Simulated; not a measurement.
# Sb4As2S4, PBE: a self-consistent calculation at fixed positions

Program: an electronic-structure code (development build), plane waves with its own PAW datasets. The cell is disordered. It was generated, and needn't be a real material.

## Input

Lengths are in Å, energies in eV and positions fractional. Keys for the starting density, mixing and convergence are left out.

```yaml
crystal:
  lattice:
    - [5.810466, -0.073778, -0.705134]
    - [-0.852242, 6.218982, -0.129842]
    - [0.602993, -0.827549, 6.820353]
  atoms:
    - { symbol: Sb, position: [0.3108, 0.298935, 0.479478] }
    - { symbol: Sb, position: [0.091977, 0.894249, 0.753459] }
    - { symbol: Sb, position: [0.056992, 0.865955, 0.210109] }
    - { symbol: Sb, position: [0.580432, 0.149639, 0.937605] }
    - { symbol: As, position: [0.509495, 0.71152, 0.085379] }
    - { symbol: As, position: [0.770792, 0.456069, 0.311945] }
    - { symbol: S, position: [0.458241, 0.771423, 0.493085] }
    - { symbol: S, position: [0.704656, 0.534089, 0.741533] }
    - { symbol: S, position: [0.78405, 0.132186, 0.550044] }
    - { symbol: S, position: [0.06946, 0.361278, 0.882] }
kpoints:
  mp_grid: { grid: [3, 3, 3], shift: [0.5, 0.5, 0.5] }
magnetization:
  spin_polarized: false
scf:
  occupations: { method: fermi_dirac }
  lower_state_search: "off"
hamiltonian:
  pseudopotentials: { kind: paw }
  xc: pbe
basis:
  ecutwfc: 420
```

## Result

- Free energy: -39253.6181 eV per cell, -3925.3618 eV per atom (its zero depends on the PAW datasets)
- Energy extrapolated to zero smearing: -39253.4927 eV per cell
- Valence electrons: 114
- k-points at the start of the run: 14
- Spin: not polarised

Electrons near each atom are the smooth valence density's integral over a sphere (radii in Å: Sb 1.40, As 1.40, S 1.32). The spheres may overlap, only waves up to 11 Å⁻¹ are summed, and the values aren't ionic charges.

| Atom | Electrons |
|---|---|
| Sb 1 | 12.80 |
| Sb 2 | 12.83 |
| Sb 3 | 12.86 |
| Sb 4 | 12.82 |
| As 5 | 13.64 |
| As 6 | 13.64 |
| S 7 | 5.04 |
| S 8 | 5.08 |
| S 9 | 5.08 |
| S 10 | 5.01 |

Long-wave Fourier components of the smooth valence density, as its integral over the cell times exp(-iG·r), in electrons:

| h k l | d, Å | Re | Im |
|---|---|---|---|
| 0 0 1 | 6.808 | 2.79 | -5.97 |
| 0 1 0 | 6.135 | 2.25 | 2.75 |
| 1 0 0 | 5.784 | -5.40 | 2.95 |
| 0 1 -1 | 4.962 | -0.20 | 0.48 |
| 1 -1 0 | 4.567 | 4.60 | -19.1 |
| 1 0 -1 | 4.530 | -13.6 | 3.73 |
| 1 0 1 | 4.295 | -0.81 | 8.51 |
| 0 1 1 | 4.238 | 17.0 | 23.9 |
| 1 -1 1 | 3.931 | -13.1 | 1.75 |
| 1 1 0 | 3.923 | 14.7 | -6.66 |
| 1 -1 -1 | 3.668 | -8.54 | 6.34 |
| 1 1 -1 | 3.620 | 16.0 | 1.29 |
| 0 0 2 | 3.404 | -1.67 | 4.36 |
| 1 1 1 | 3.213 | -6.37 | -1.91 |

This state isn't known to be the ground state.
